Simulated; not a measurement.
# Cu5Zr, PBE: a self-consistent calculation at fixed positions

Program: an electronic-structure code (development build), plane waves with its own PAW datasets. The cell is strained, with displaced atoms. It was generated, and needn't be a real material.

## Input

Lengths are in Å, energies in eV and positions fractional. Keys for the starting density, mixing and convergence are left out.

```yaml
crystal:
  lattice:
    - [0.013801, 3.273395, 3.370664]
    - [3.374479, 0.018726, 3.365739]
    - [3.368372, 3.262363, 0.024833]
  atoms:
    - { symbol: Cu, position: [0.252833, 0.23621, 0.241484] }
    - { symbol: Cu, position: [0.629191, 0.634463, 0.61882] }
    - { symbol: Cu, position: [0.139461, 0.631841, 0.621128] }
    - { symbol: Cu, position: [0.621176, 0.61875, 0.118515] }
    - { symbol: Cu, position: [0.631325, 0.140402, 0.613474] }
    - { symbol: Zr, position: [0.011465, 0.991017, 0.008725] }
kpoints:
  mp_grid: { grid: [5, 5, 5], shift: [0.5, 0.0, 0.5] }
magnetization:
  spin_polarized: false
scf:
  occupations: { method: fermi_dirac }
  lower_state_search: "off"
hamiltonian:
  pseudopotentials: { kind: paw }
  xc: pbe
basis:
  ecutwfc: 420
```

## Result

- Free energy: -37309.9579 eV per cell, -6218.3263 eV per atom (its zero depends on the PAW datasets)
- Energy extrapolated to zero smearing: -37309.9106 eV per cell
- Valence electrons: 107
- k-points at the start of the run: 63
- Spin: not polarised

Electrons near each atom are the smooth valence density's integral over a sphere (radii in Å: Cu 1.40, Zr 1.40). The spheres may overlap, only waves up to 11 Å⁻¹ are summed, and the values aren't ionic charges.

| Atom | Electrons |
|---|---|
| Cu 1 | 18.61 |
| Cu 2 | 19.07 |
| Cu 3 | 19.10 |
| Cu 4 | 19.12 |
| Cu 5 | 19.08 |
| Zr 6 | 10.12 |

Long-wave Fourier components of the smooth valence density, as its integral over the cell times exp(-iG·r), in electrons:

| h k l | d, Å | Re | Im |
|---|---|---|---|
| 1 1 1 | 3.862 | -17.2 | -6.92 |
| 1 0 0 | 3.841 | -16.0 | 5.57 |
| 0 1 0 | 3.832 | -14.1 | 6.75 |
| 0 0 1 | 3.824 | -15.3 | 5.12 |
| 0 1 1 | 3.365 | -9.92 | -2.18 |
| 1 1 0 | 3.356 | -4.79 | -1.35 |
| 1 0 1 | 3.258 | -7.99 | -1.43 |
| 1 2 1 | 2.383 | 16.8 | 5.92 |
| 1 0 -1 | 2.369 | 17.0 | -1.57 |
| 2 1 1 | 2.348 | 16.9 | 4.51 |
| 1 1 2 | 2.343 | 16.7 | -1.00 |
| 1 -1 0 | 2.338 | 16.8 | -1.74 |
| 0 1 -1 | 2.327 | 16.8 | 0.93 |
| 1 2 2 | 2.029 | 23.5 | -26.1 |

This state isn't known to be the ground state.
